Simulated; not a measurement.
# Na2S4Sb2, PBE0: a self-consistent calculation at fixed positions

Program: an electronic-structure code (development build), plane waves with its own PAW datasets. The cell is strained, with displaced atoms. It was generated, and needn't be a real material.

## Input

Lengths are in Å, energies in eV and positions fractional. Keys for the starting density, mixing and convergence are left out.

```yaml
crystal:
  lattice:
    - [5.472362, -0.158515, -0.21321]
    - [-0.165119, 5.776174, 0.123583]
    - [-2.68664, -2.509363, 5.558406]
  atoms:
    - { symbol: Na, position: [0.331167, 0.642605, 0.75776] }
    - { symbol: Na, position: [0.63794, 0.424351, 0.286292] }
    - { symbol: S, position: [0.221674, 0.08768, 0.647172] }
    - { symbol: S, position: [0.667825, 0.866354, 0.247836] }
    - { symbol: Sb, position: [0.12972, 0.924465, 0.277895] }
    - { symbol: Sb, position: [0.924789, 0.146137, 0.746793] }
    - { symbol: S, position: [0.155712, 0.359133, 0.243928] }
    - { symbol: S, position: [0.903409, 0.689713, 0.778556] }
kpoints:
  mp_grid: { grid: [3, 2, 2], shift: [0, 0, 0] }
magnetization:
  spin_polarized: false
scf:
  occupations: { method: fermi_dirac, width: 0.0211 }
hamiltonian:
  pseudopotentials: { kind: paw }
  xc: pbe0
basis:
  ecutwfc: 420
```

## Result

The hybrid ran on the mesh above. Its free energy and density were then corrected to a 4×4×3 mesh, by adding the change that a PBE run showed between the two meshes.

- Free energy: -19561.0277 eV per cell, -2445.1285 eV per atom (its zero depends on the PAW datasets)
- Valence electrons: 72
- k-points at the start of the run: 8
- Spin: not polarised

Electrons near each atom are the smooth valence density's integral over a sphere (radii in Å: Na 1.40, S 1.32, Sb 1.40). The spheres may overlap, only waves up to 11 Å⁻¹ are summed, and the values aren't ionic charges.

| Atom | Electrons |
|---|---|
| Na 1 | 8.41 |
| Na 2 | 8.38 |
| S 3 | 6.14 |
| S 4 | 5.42 |
| Sb 5 | 13.31 |
| Sb 6 | 13.36 |
| S 7 | 5.33 |
| S 8 | 5.35 |

Long-wave Fourier components of the smooth valence density, as the integral over the cell of the density times exp(-iG·r), in electrons:

| h k l | d, Å | Re | Im |
|---|---|---|---|
| 0 0 1 | 5.501 | -5.54 | -0.69 |
| 0 1 0 | 5.260 | 8.55 | 0.36 |
| 1 0 -1 | 4.979 | -0.19 | -4.97 |
| 0 1 -1 | 4.952 | -6.06 | 2.53 |
| 1 0 0 | 4.814 | 14.3 | -5.54 |
| 1 -1 0 | 4.076 | 9.63 | 0.60 |
| 1 1 -1 | 3.858 | -1.97 | 0.23 |
| 1 -1 -1 | 3.414 | 18.3 | 9.01 |
| 0 1 1 | 3.201 | -0.50 | 1.80 |
| 1 1 0 | 3.188 | 20.9 | -8.76 |
| 1 -1 1 | 3.152 | -22.4 | -0.43 |
| 1 1 -2 | 3.130 | -19.2 | -0.20 |
| 1 0 -2 | 3.106 | -6.45 | 2.70 |
| 0 1 -2 | 2.995 | 0.16 | 2.00 |

This state isn't known to be the ground state.
